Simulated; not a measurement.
# Sc3OsC4, LDA: a self-consistent calculation at fixed positions

Program: an electronic-structure code (development build), plane waves with its own PAW datasets. The cell is strained, with displaced atoms. It was generated, and needn't be a real material.

## Input

Lengths are in Å, energies in eV and positions fractional. Keys for the starting density, mixing and convergence are left out.

```yaml
crystal:
  lattice:
    - [0.0063, 4.485246, 0.007384]
    - [3.393129, 0.004679, -0.016669]
    - [1.730668, 2.234778, -6.366763]
  atoms:
    - { symbol: Sc, position: [0.554962, 0.953864, 0.032414] }
    - { symbol: Sc, position: [0.142602, 0.15166, 0.605356] }
    - { symbol: Sc, position: [0.811769, 0.771523, 0.359916] }
    - { symbol: Os, position: [0.002614, 0.469478, 0.991832] }
    - { symbol: C, position: [0.612004, 0.409085, 0.241105] }
    - { symbol: C, position: [0.225504, 0.393852, 0.239473] }
    - { symbol: C, position: [0.506589, 0.611322, 0.7319] }
    - { symbol: C, position: [0.810641, 0.640011, 0.755944] }
kpoints:
  mp_grid: { grid: [4, 6, 3], shift: [0.5, 0.5, 0.0] }
magnetization:
  spin_polarized: false
scf:
  occupations: { method: gaussian, width: 0.0155 }
  lower_state_search: "off"
hamiltonian:
  pseudopotentials: { kind: paw }
  xc: lda
basis:
  ecutwfc: 420
```

## Result

- Free energy: -18358.3966 eV per cell, -2294.7996 eV per atom (its zero depends on the PAW datasets)
- Energy extrapolated to zero smearing: -18358.3961 eV per cell
- Valence electrons: 65
- k-points at the start of the run: 36
- Spin: not polarised

Electrons near each atom are the smooth valence density's integral over a sphere (radii in Å: Sc 1.40, Os 1.40, C 1.06). The spheres may overlap, only waves up to 11 Å⁻¹ are summed, and the values aren't ionic charges.

| Atom | Electrons |
|---|---|
| Sc 1 | 10.22 |
| Sc 2 | 9.80 |
| Sc 3 | 10.10 |
| Os 4 | 15.31 |
| C 5 | 4.08 |
| C 6 | 3.77 |
| C 7 | 3.90 |
| C 8 | 4.24 |

Long-wave Fourier components of the smooth valence density, as its integral over the cell times exp(-iG·r), in electrons:

| h k l | d, Å | Re | Im |
|---|---|---|---|
| 0 0 1 | 6.362 | 9.90 | -2.79 |
| 1 0 0 | 4.234 | 8.65 | 5.69 |
| 1 0 1 | 4.226 | 5.06 | 5.57 |
| 0 1 1 | 3.286 | -4.44 | 0.32 |
| 0 1 0 | 3.271 | -6.00 | 2.03 |
| 0 0 2 | 3.181 | 6.26 | -2.51 |
| 1 0 -1 | 3.087 | -6.35 | -0.07 |
| 1 0 2 | 3.077 | -3.20 | 0.72 |
| 1 1 1 | 2.710 | -0.51 | 4.23 |
| 1 -1 0 | 2.702 | 3.13 | 3.16 |
| 0 1 2 | 2.662 | -5.13 | -7.53 |
| 0 1 -1 | 2.637 | -7.78 | -0.54 |
| 1 1 2 | 2.498 | -19.0 | -4.15 |
| 1 -1 -1 | 2.496 | -18.6 | 4.34 |

This state isn't known to be the ground state.
